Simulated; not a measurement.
# Pd2Ge2Zn2, r2SCAN: a self-consistent calculation at fixed positions

Program: an electronic-structure code (development build), plane waves with its own PAW datasets. The cell is a known structure type with other elements put in, then strained and with its atoms displaced. It was generated, and needn't be a real material.

## Input

Lengths are in Å, energies in eV and positions fractional. Keys for the starting density, mixing and convergence are left out.

```yaml
crystal:
  lattice:
    - [1.863752, 3.257199, 0.020506]
    - [-1.9482, 3.305955, 0.031155]
    - [-0.023505, 0.065833, 8.505443]
  atoms:
    - { symbol: Pd, position: [0.978519, 0.997591, 0.996051] }
    - { symbol: Pd, position: [0.006131, 0.99389, 0.503111] }
    - { symbol: Ge, position: [0.347423, 0.294937, 0.255787] }
    - { symbol: Ge, position: [0.69075, 0.646958, 0.743665] }
    - { symbol: Zn, position: [0.34502, 0.306759, 0.747421] }
    - { symbol: Zn, position: [0.647374, 0.703637, 0.250125] }
kpoints:
  mp_grid: { grid: [6, 5, 2], shift: [0.5, 0.5, 0.5] }
magnetization:
  spin_polarized: false
scf:
  occupations: { method: gaussian, width: 0.2349 }
  lower_state_search: "off"
hamiltonian:
  pseudopotentials: { kind: paw }
  xc: r2scan
basis:
  ecutwfc: 500
```

## Result

- Free energy: -29224.9734 eV per cell, -4870.8289 eV per atom (its zero depends on the PAW datasets)
- Energy extrapolated to zero smearing: -29224.9260 eV per cell
- Valence electrons: 88
- k-points at the start of the run: 30
- Spin: not polarised

Electrons near each atom are the smooth valence density's integral over a sphere (radii in Å: Pd 1.40, Ge 1.40, Zn 1.40). The spheres may overlap, only waves up to 11 Å⁻¹ are summed, and the values aren't ionic charges.

| Atom | Electrons |
|---|---|
| Pd 1 | 17.04 |
| Pd 2 | 17.05 |
| Ge 3 | 13.43 |
| Ge 4 | 13.35 |
| Zn 5 | 11.89 |
| Zn 6 | 11.98 |

Long-wave Fourier components of the smooth valence density, as its integral over the cell times exp(-iG·r), in electrons:

| h k l | d, Å | Re | Im |
|---|---|---|---|
| 0 0 1 | 8.505 | -1.20 | 0.75 |
| 0 0 2 | 4.252 | -13.7 | -0.23 |
| 0 1 0 | 3.333 | 10.5 | -0.81 |
| 1 1 0 | 3.280 | 2.75 | 1.23 |
| 1 0 0 | 3.259 | 4.97 | 2.10 |
| 0 1 1 | 3.116 | -0.67 | -3.37 |
| 0 1 -1 | 3.090 | 1.45 | 3.10 |
| 1 1 1 | 3.077 | 2.48 | 3.41 |
| 1 0 1 | 3.047 | -2.93 | 5.03 |
| 1 1 -1 | 3.045 | -1.71 | 0.07 |
| 1 0 -1 | 3.040 | 3.58 | -0.84 |
| 0 0 3 | 2.835 | 2.55 | 1.52 |
| 0 1 2 | 2.639 | 34.6 | 2.27 |
| 1 1 2 | 2.617 | 38.9 | 2.31 |

This state isn't known to be the ground state.
